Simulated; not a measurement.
# Cs2LaYCd2Se6, r2SCAN: a self-consistent calculation at fixed positions

Program: an electronic-structure code (development build), plane waves with its own PAW datasets. The cell is a crystal's, with a point defect. It was generated, and needn't be a real material.

## Input

Lengths are in Å, energies in eV and positions fractional. Keys for the starting density, mixing and convergence are left out.

```yaml
crystal:
  lattice:
    - [4.352353, -0.007795, -0.022983]
    - [2.190723, -7.99028, 0.107912]
    - [0.059993, 0.167024, -11.153319]
  atoms:
    - { symbol: Cs, position: [0.794479, 0.483976, 0.734613] }
    - { symbol: Cs, position: [0.149694, 0.515611, 0.256504] }
    - { symbol: La, position: [0.965026, 0.004884, 0.001327] }
    - { symbol: "Y", position: [0.978946, 0.970904, 0.519921] }
    - { symbol: Cd, position: [0.468012, 0.071679, 0.748112] }
    - { symbol: Cd, position: [0.512468, 0.936028, 0.237721] }
    - { symbol: Se, position: [0.390751, 0.243041, 0.934593] }
    - { symbol: Se, position: [0.555599, 0.766854, 0.454978] }
    - { symbol: Se, position: [0.627203, 0.740153, 0.060702] }
    - { symbol: Se, position: [0.369741, 0.262799, 0.552229] }
    - { symbol: Se, position: [0.046644, 0.866272, 0.741536] }
    - { symbol: Se, position: [0.942131, 0.121667, 0.221866] }
kpoints:
  mp_grid: { grid: [4, 3, 2], shift: [0.5, 0.0, 0.0] }
magnetization:
  spin_polarized: false
scf:
  occupations: { method: fermi_dirac }
  lower_state_search: "off"
hamiltonian:
  pseudopotentials: { kind: paw }
  xc: r2scan
basis:
  ecutwfc: 500
```

## Result

- Free energy: -70919.1747 eV per cell, -5909.9312 eV per atom (its zero depends on the PAW datasets)
- Energy extrapolated to zero smearing: -70919.1747 eV per cell
- Valence electrons: 176
- k-points at the start of the run: 12
- Spin: not polarised

Electrons near each atom are the smooth valence density's integral over a sphere (radii in Å: Cs 1.40, La 1.40, Y 1.40, Cd 1.40, Se 1.40). The spheres may overlap, only waves up to 11 Å⁻¹ are summed, and the values aren't ionic charges.

| Atom | Electrons |
|---|---|
| Cs 1 | 6.70 |
| Cs 2 | 6.68 |
| La 3 | 8.27 |
| Y 4 | 8.78 |
| Cd 5 | 18.83 |
| Cd 6 | 18.83 |
| Se 7 | 15.17 |
| Se 8 | 15.11 |
| Se 9 | 15.12 |
| Se 10 | 15.00 |
| Se 11 | 15.18 |
| Se 12 | 15.22 |

Long-wave Fourier components of the smooth valence density, as its integral over the cell times exp(-iG·r), in electrons:

| h k l | d, Å | Re | Im |
|---|---|---|---|
| 0 0 1 | 11.149 | 1.00 | 2.54 |
| 0 1 0 | 7.984 | 58.7 | 1.30 |
| 0 1 -1 | 6.585 | -12.9 | -3.34 |
| 0 1 1 | 6.401 | 17.8 | -3.63 |
| 0 0 2 | 5.574 | -15.3 | -13.0 |
| 0 1 -2 | 4.636 | -26.0 | 7.94 |
| 0 1 2 | 4.508 | -20.7 | -4.05 |
| 1 1 0 | 4.203 | -30.2 | 1.29 |
| 1 0 0 | 4.195 | -30.1 | -1.97 |
| 0 2 0 | 3.992 | -9.58 | 3.06 |
| 1 0 1 | 3.950 | 16.8 | 6.86 |
| 1 1 1 | 3.936 | -27.8 | -0.52 |
| 1 1 -1 | 3.930 | 23.5 | -0.10 |
| 1 0 -1 | 3.903 | -13.3 | 7.00 |

This state isn't known to be the ground state.
